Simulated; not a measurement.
# Si4As8B, PBEsol: a self-consistent calculation at fixed positions

Program: an electronic-structure code (development build), plane waves with its own PAW datasets. The cell is a crystal's, with a point defect. It was generated, and needn't be a real material.

## Input

Lengths are in Å, energies in eV and positions fractional. Keys for the starting density, mixing and convergence are left out.

```yaml
crystal:
  lattice:
    - [6.047852, 0.071429, 0.013518]
    - [0.071429, 5.96656, 0.029524]
    - [0.013518, 0.029524, 5.973355]
  atoms:
    - { symbol: Si, position: [0.999146, 0.035421, 0.007525] }
    - { symbol: Si, position: [0.492444, 0.000811, 0.518601] }
    - { symbol: Si, position: [0.46526, 0.493508, 0.997039] }
    - { symbol: Si, position: [0.99536, 0.5164, 0.506396] }
    - { symbol: As, position: [0.380199, 0.388879, 0.363189] }
    - { symbol: As, position: [0.147024, 0.615247, 0.872891] }
    - { symbol: As, position: [0.841069, 0.144443, 0.612861] }
    - { symbol: As, position: [0.644041, 0.882378, 0.091526] }
    - { symbol: As, position: [0.606486, 0.652933, 0.628728] }
    - { symbol: As, position: [0.873188, 0.39577, 0.11852] }
    - { symbol: As, position: [0.122606, 0.850506, 0.398417] }
    - { symbol: As, position: [0.390108, 0.110098, 0.863366] }
    - { symbol: B, position: [0.15545, 0.210204, 0.206491] }
kpoints:
  mp_grid: { grid: [3, 3, 3], shift: [0.0, 0.5, 0.5] }
magnetization:
  spin_polarized: false
scf:
  occupations: { method: gaussian, width: 0.0252 }
  lower_state_search: "off"
hamiltonian:
  pseudopotentials: { kind: paw }
  xc: pbesol
basis:
  ecutwfc: 420
```

## Result

- Free energy: -41137.3841 eV per cell, -3164.4142 eV per atom (its zero depends on the PAW datasets)
- Energy extrapolated to zero smearing: -41137.3830 eV per cell
- Valence electrons: 139
- k-points at the start of the run: 14
- Spin: not polarised

Electrons near each atom are the smooth valence density's integral over a sphere (radii in Å: Si 1.40, As 1.40, B 1.15). The spheres may overlap, only waves up to 11 Å⁻¹ are summed, and the values aren't ionic charges.

| Atom | Electrons |
|---|---|
| Si 1 | 3.82 |
| Si 2 | 3.78 |
| Si 3 | 3.76 |
| Si 4 | 3.61 |
| As 5 | 14.45 |
| As 6 | 14.30 |
| As 7 | 14.12 |
| As 8 | 14.12 |
| As 9 | 14.24 |
| As 10 | 14.34 |
| As 11 | 14.20 |
| As 12 | 14.34 |
| B 13 | 3.08 |

Long-wave Fourier components of the smooth valence density, as its integral over the cell times exp(-iG·r), in electrons:

| h k l | d, Å | Re | Im |
|---|---|---|---|
| 1 0 0 | 6.046 | -3.13 | -0.72 |
| 0 0 1 | 5.973 | 0.94 | 1.66 |
| 0 1 0 | 5.965 | -1.65 | 0.97 |
| 1 1 0 | 4.298 | -1.29 | 3.77 |
| 1 0 1 | 4.258 | -1.48 | -4.97 |
| 0 1 1 | 4.242 | -3.69 | 2.61 |
| 1 0 -1 | 4.240 | 0.86 | 6.85 |
| 0 1 -1 | 4.200 | 3.14 | -5.94 |
| 1 -1 0 | 4.197 | -5.27 | 5.55 |
| 1 1 1 | 3.506 | -27.2 | -1.84 |
| 1 1 -1 | 3.472 | -29.4 | -0.04 |
| 1 -1 -1 | 3.440 | -17.2 | 8.00 |
| 1 -1 1 | 3.428 | -23.1 | -4.38 |
| 2 0 0 | 3.023 | -0.66 | -0.84 |

This state isn't known to be the ground state.
